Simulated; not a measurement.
# Pt2Co2F12, a composed functional: a self-consistent calculation at fixed positions

Program: an electronic-structure code (development build), plane waves with its own PAW datasets. The cell is a slab in vacuum. It was generated, and needn't be a real material.

## Input

Lengths are in Å, energies in eV and positions fractional. Keys for the starting density, mixing and convergence are left out.

```yaml
crystal:
  lattice:
    - [5.085484, 0.0, 0.0]
    - [-2.550605, 4.902113, 0.0]
    - [0.0, 0.0, 24.85185588]
  atoms:
    - { symbol: Pt, position: [0.743509, 0.21022, 0.4486017], spin: 0.0 }
    - { symbol: Pt, position: [0.367642, 0.445284, 0.61657461], spin: 0.0 }
    - { symbol: Co, position: [0.417425, 0.56246, 0.36847513], spin: 3.0 }
    - { symbol: Co, position: [0.081841, 0.822714, 0.52784578], spin: 3.0 }
    - { symbol: F, position: [0.229815, 0.763007, 0.34202677], spin: 0.0 }
    - { symbol: F, position: [0.845306, 0.032727, 0.51093764], spin: 0.0 }
    - { symbol: F, position: [0.710643, 0.88216, 0.41255683], spin: 0.0 }
    - { symbol: F, position: [0.335348, 0.135989, 0.57693767], spin: 0.0 }
    - { symbol: F, position: [0.325184, 0.973055, 0.4705192], spin: 0.0 }
    - { symbol: F, position: [0.974468, 0.24166, 0.64199974], spin: 0.0 }
    - { symbol: F, position: [0.646349, 0.324358, 0.38773604], spin: 0.0 }
    - { symbol: F, position: [0.266922, 0.601128, 0.55861472], spin: 0.0 }
    - { symbol: F, position: [0.776206, 0.486313, 0.48920475], spin: 0.0 }
    - { symbol: F, position: [0.432759, 0.768519, 0.65797323], spin: 0.0 }
    - { symbol: F, position: [0.146635, 0.416693, 0.42692676], spin: 0.0 }
    - { symbol: F, position: [0.77392, 0.659017, 0.59371667], spin: 0.0 }
kpoints:
  mp_grid: { grid: [4, 4, 1], shift: [0.5, 0.0, 0.0] }
magnetization:
  spin_polarized: true
scf:
  occupations: { method: fermi_dirac }
hamiltonian:
  pseudopotentials: { kind: paw }
  xc:
    exchange: { pbe: { weight: 1.0, kappa: 0.793, mu: 0.2726 } }
    correlation: { pbesol: 1.0 }
efield:
  axis: 3
  dipole_correction: true
basis:
  ecutwfc: 420
```

## Result

- Free energy: -45300.2294 eV per cell, -2831.2643 eV per atom (its zero depends on the PAW datasets)
- Energy extrapolated to zero smearing: -45300.1399 eV per cell
- Valence electrons: 154
- k-points at the start of the run: 8
- Spin: collinear
- Total spin moment of the cell: about 5.8 μB

Electrons near each atom are the smooth valence density's integral over a sphere (radii in Å: Pt 1.40, Co 1.39, F 0.96). The spheres may overlap, only waves up to 11 Å⁻¹ are summed, and the values aren't ionic charges. The spin moments are the program's own, from other spheres that don't overlap.

| Atom | Electrons | Spin moment, μB |
|---|---|---|
| Pt 1 | 18.07 | 0.02 |
| Pt 2 | 17.48 | -0.08 |
| Co 3 | 16.33 | 2.35 |
| Co 4 | 16.60 | 2.41 |
| F 5 | 6.63 | 0.14 |
| F 6 | 6.69 | 0.04 |
| F 7 | 6.73 | 0.05 |
| F 8 | 6.74 | 0.06 |
| F 9 | 6.75 | 0.07 |
| F 10 | 6.66 | 0.00 |
| F 11 | 6.81 | 0.01 |
| F 12 | 6.74 | 0.01 |
| F 13 | 6.86 | 0.04 |
| F 14 | 6.63 | 0.00 |
| F 15 | 6.77 | 0.05 |
| F 16 | 6.72 | 0.04 |

Long-wave Fourier components of the smooth valence density, as the integral over the cell of the density times exp(-iG·r), in electrons:

| h k l | d, Å | Re | Im |
|---|---|---|---|
| 0 0 1 | 24.852 | -127 | -0.64 |
| 0 0 2 | 12.426 | 62.9 | 1.49 |
| 0 0 3 | 8.284 | -0.16 | -2.35 |
| 0 0 4 | 6.213 | -30.0 | 2.74 |
| 0 0 5 | 4.970 | 23.2 | -2.32 |
| 0 1 0 | 4.902 | -17.0 | 5.73 |
| 0 1 1 | 4.809 | 10.3 | -1.44 |
| 0 1 -1 | 4.809 | 8.32 | -3.76 |
| 0 1 2 | 4.560 | 12.5 | -3.20 |
| 0 1 -2 | 4.560 | 5.76 | -2.79 |
| 1 -1 0 | 4.517 | -3.66 | 12.9 |
| 1 0 0 | 4.511 | -11.1 | -11.9 |
| 1 -1 1 | 4.444 | 4.79 | 7.30 |
| 1 -1 -1 | 4.444 | 4.45 | -16.1 |

This state isn't known to be the ground state.
